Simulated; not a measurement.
# ReO6Sr2Zn, LDA +U: a self-consistent calculation at fixed positions

Program: an electronic-structure code (development build), plane waves with its own PAW datasets. The cell is strained, with displaced atoms. It was generated, and needn't be a real material.

## Input

Lengths are in Å, energies in eV and positions fractional. Keys for the starting density, mixing and convergence are left out.

```yaml
crystal:
  lattice:
    - [0.054942, 5.589991, 0.008227]
    - [5.635995, 0.054942, 0.000993]
    - [2.844756, 2.816564, -4.131035]
  atoms:
    - { symbol: Re, position: [0.49361, 0.500188, 0.01983] }
    - { symbol: O, position: [0.240514, 0.196512, 0.506902] }
    - { symbol: O, position: [0.677907, 0.706798, 0.588844] }
    - { symbol: O, position: [0.240537, 0.283998, 0.962048] }
    - { symbol: O, position: [0.312238, 0.749496, 0.013534] }
    - { symbol: O, position: [0.805448, 0.722371, 0.98676] }
    - { symbol: O, position: [0.747596, 0.192491, 0.015833] }
    - { symbol: Sr, position: [0.741741, 0.245526, 0.538279] }
    - { symbol: Sr, position: [0.247995, 0.747452, 0.514435] }
    - { symbol: Zn, position: [0.999052, 0.988599, 0.016937] }
kpoints:
  mp_grid: { grid: [4, 4, 4], shift: [0.5, 0.0, 0.5] }
magnetization:
  spin_polarized: true
scf:
  occupations: { method: fermi_dirac, width: 0.0292 }
hamiltonian:
  pseudopotentials: { kind: paw }
  xc: lda
  hubbard:
    projectors: all-electron-ortho-atomic
    sites: [{ species: Re, l: d, u_eff: 2.96 }]
    double_counting: amf
basis:
  ecutwfc: 420
```

## Result

- Free energy: -24079.3996 eV per cell, -2407.9400 eV per atom (its zero depends on the PAW datasets)
- Energy extrapolated to zero smearing: -24079.3996 eV per cell
- Valence electrons: 83
- k-points at the start of the run: 32
- Spin: collinear
- Total spin moment of the cell: about 1.0 μB

Electrons near each atom are the smooth valence density's integral over a sphere (radii in Å: Re 1.40, O 0.95, Sr 1.40, Zn 1.40). The spheres may overlap, only waves up to 11 Å⁻¹ are summed, and the values aren't ionic charges. The spin moments are the program's own, from other spheres that don't overlap.

| Atom | Electrons | Spin moment, μB |
|---|---|---|
| Re 1 | 14.69 | 0.27 |
| O 2 | 5.63 | 0.07 |
| O 3 | 5.76 | 0.08 |
| O 4 | 5.62 | 0.03 |
| O 5 | 5.84 | 0.04 |
| O 6 | 5.64 | 0.07 |
| O 7 | 5.66 | 0.01 |
| Sr 8 | 8.01 | 0.00 |
| Sr 9 | 8.05 | 0.00 |
| Zn 10 | 12.10 | 0.01 |

Eigenvalues of the Hubbard occupation matrices (spin up; spin down):

- Re 1 5d: 0.42 0.43 0.43 0.45 0.97; 0.39 0.42 0.44 0.44 0.45

Long-wave Fourier components of the smooth valence density, as its integral over the cell times exp(-iG·r), in electrons:

| h k l | d, Å | Re | Im |
|---|---|---|---|
| 0 1 0 | 4.658 | -0.85 | 1.03 |
| 0 1 1 | 4.656 | -2.57 | 0.74 |
| 1 0 0 | 4.637 | -3.30 | -0.79 |
| 1 0 1 | 4.625 | -1.42 | 0.88 |
| 0 0 1 | 4.136 | 18.5 | 3.48 |
| 1 1 1 | 4.008 | 16.5 | 2.02 |
| 1 -1 0 | 3.930 | 17.2 | 1.74 |
| 1 1 0 | 2.881 | 16.7 | -1.78 |
| 1 1 2 | 2.875 | 15.3 | -7.67 |
| 1 -1 -1 | 2.852 | 16.2 | 1.27 |
| 1 -1 1 | 2.846 | 16.0 | 3.76 |
| 0 2 1 | 2.818 | 15.9 | -2.45 |
| 2 0 1 | 2.795 | 17.6 | 4.37 |
| 0 1 -1 | 2.477 | 1.24 | 2.26 |

This state isn't known to be the ground state.
